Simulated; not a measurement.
# LiCl6SmCs2, PBE: a self-consistent calculation at fixed positions

Program: an electronic-structure code (development build), plane waves with its own PAW datasets. The cell is a known structure type with other elements put in, at an estimated volume. It was generated, and needn't be a real material.

## Input

Lengths are in Å, energies in eV and positions fractional. Keys for the starting density, mixing and convergence are left out.

```yaml
crystal:
  lattice:
    - [0.0, 5.42883761, 5.42883761]
    - [5.42883761, 0.0, 5.42883761]
    - [5.42883761, 5.42883761, 0.0]
  atoms:
    - { symbol: Li, position: [0.5, 0.5, 0.5] }
    - { symbol: Cl, position: [0.7554, 0.2446, 0.2446] }
    - { symbol: Cl, position: [0.2446, 0.7554, 0.2446] }
    - { symbol: Cl, position: [0.2446, 0.7554, 0.7554] }
    - { symbol: Cl, position: [0.7554, 0.2446, 0.7554] }
    - { symbol: Cl, position: [0.2446, 0.2446, 0.7554] }
    - { symbol: Cl, position: [0.7554, 0.7554, 0.2446] }
    - { symbol: Sm, position: [0.0, 0.0, 0.0] }
    - { symbol: Cs, position: [0.25, 0.25, 0.25] }
    - { symbol: Cs, position: [0.75, 0.75, 0.75] }
kpoints:
  mp_grid: { grid: [3, 3, 3], shift: [0.0, 0.0, 0.0] }
magnetization:
  spin_polarized: true
scf:
  occupations: { method: fermi_dirac, width: 0.1347 }
hamiltonian:
  pseudopotentials: { kind: paw }
  xc: pbe
basis:
  ecutwfc: 420
```

## Result

- Free energy: -26288.1950 eV per cell, -2628.8195 eV per atom (its zero depends on the PAW datasets)
- Energy extrapolated to zero smearing: -26288.0279 eV per cell
- Valence electrons: 79
- k-points at the start of the run: 14 (the crystal's symmetry wasn't imposed)
- Spin: collinear
- Total spin moment of the cell: about 5.0 μB

Electrons near each atom are the smooth valence density's integral over a sphere (radii in Å: Li 1.40, Cl 1.28, Sm 1.40, Cs 1.40). The spheres may overlap, only waves up to 11 Å⁻¹ are summed, and the values aren't ionic charges. The spin moments are the program's own, from other spheres that don't overlap.

| Atom | Electrons | Spin moment, μB |
|---|---|---|
| Li 1 | 2.32 | 0.00 |
| Cl 2 | 6.23 | -0.03 |
| Cl 3 | 6.23 | -0.03 |
| Cl 4 | 6.23 | -0.03 |
| Cl 5 | 6.23 | -0.03 |
| Cl 6 | 6.23 | -0.03 |
| Cl 7 | 6.23 | -0.03 |
| Sm 8 | 13.68 | 5.07 |
| Cs 9 | 6.68 | 0.00 |
| Cs 10 | 6.68 | 0.00 |

Long-wave Fourier components of the smooth valence density, as its integral over the cell times exp(-iG·r), in electrons:

| h k l | d, Å | Re | Im |
|---|---|---|---|
| 0 0 1 | 6.269 | 12.1 | 0.00 |
| 0 1 0 | 6.269 | 12.1 | 0.00 |
| 1 0 0 | 6.269 | 12.1 | 0.00 |
| 1 1 1 | 6.269 | 12.1 | 0.00 |
| 0 1 1 | 5.429 | 14.3 | 0.00 |
| 1 0 1 | 5.429 | 14.3 | 0.00 |
| 1 1 0 | 5.429 | 14.3 | 0.00 |
| 0 1 -1 | 3.839 | 12.0 | 0.00 |
| 1 0 -1 | 3.839 | 12.0 | 0.00 |
| 1 1 2 | 3.839 | 12.0 | 0.00 |
| 1 -1 0 | 3.839 | 12.0 | 0.00 |
| 1 2 1 | 3.839 | 12.0 | 0.00 |
| 2 1 1 | 3.839 | 12.0 | 0.00 |
| 0 1 2 | 3.274 | 7.22 | 0.00 |

This state isn't known to be the ground state. An open f shell has many self-consistent states, and a run often ends in a higher one.
